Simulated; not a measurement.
# YKS2, PBE: a self-consistent calculation at fixed positions

Program: an electronic-structure code (development build), plane waves with its own PAW datasets. The cell is strained, with displaced atoms. It was generated, and needn't be a real material.

## Input

Lengths are in Å, energies in eV and positions fractional. Keys for the starting density, mixing and convergence are left out.

```yaml
crystal:
  lattice:
    - [4.117697, 0.011946, -0.069358]
    - [-2.048503, 3.367368, 0.106034]
    - [-0.132704, -2.09944, 6.948301]
  atoms:
    - { symbol: "Y", position: [0.461418, 0.992152, 0.506426] }
    - { symbol: K, position: [0.98098, 0.997964, 0.016058] }
    - { symbol: S, position: [0.238685, 0.511471, 0.725167] }
    - { symbol: S, position: [0.760282, 0.55212, 0.279738] }
kpoints:
  mp_grid: { grid: [5, 6, 3], shift: [0.5, 0.0, 0.5] }
magnetization:
  spin_polarized: false
scf:
  occupations: { method: fermi_dirac, width: 0.108 }
  lower_state_search: "off"
hamiltonian:
  pseudopotentials: { kind: paw }
  xc: pbe
basis:
  ecutwfc: 420
```

## Result

- Free energy: -7197.8112 eV per cell, -1799.4528 eV per atom (its zero depends on the PAW datasets)
- Energy extrapolated to zero smearing: -7197.8112 eV per cell
- Valence electrons: 32
- k-points at the start of the run: 46
- Spin: not polarised

Electrons near each atom are the smooth valence density's integral over a sphere (radii in Å: Y 1.40, K 1.40, S 1.32). The spheres may overlap, only waves up to 11 Å⁻¹ are summed, and the values aren't ionic charges.

| Atom | Electrons |
|---|---|
| Y 1 | 8.83 |
| K 2 | 7.94 |
| S 3 | 5.42 |
| S 4 | 5.42 |

Long-wave Fourier components of the smooth valence density, as the integral over the cell of the density times exp(-iG·r), in electrons:

| h k l | d, Å | Re | Im |
|---|---|---|---|
| 0 0 1 | 6.988 | -3.21 | -0.40 |
| 0 0 2 | 3.494 | 5.31 | -1.44 |
| 1 -1 0 | 3.483 | 0.14 | -0.48 |
| 1 0 0 | 3.471 | 0.28 | -0.78 |
| 1 0 -1 | 3.348 | 4.64 | 2.75 |
| 0 1 -1 | 3.306 | 0.05 | 0.03 |
| 1 -1 1 | 3.271 | 5.06 | -0.25 |
| 0 1 0 | 3.250 | 5.14 | 1.58 |
| 1 -1 -1 | 2.984 | 15.1 | 3.38 |
| 1 0 1 | 2.914 | 14.9 | 1.04 |
| 0 1 -2 | 2.782 | 13.8 | 0.81 |
| 1 0 -2 | 2.708 | 1.20 | -0.02 |
| 0 1 1 | 2.684 | 1.19 | -0.74 |
| 1 -1 2 | 2.622 | 1.16 | -0.70 |

This state isn't known to be the ground state.
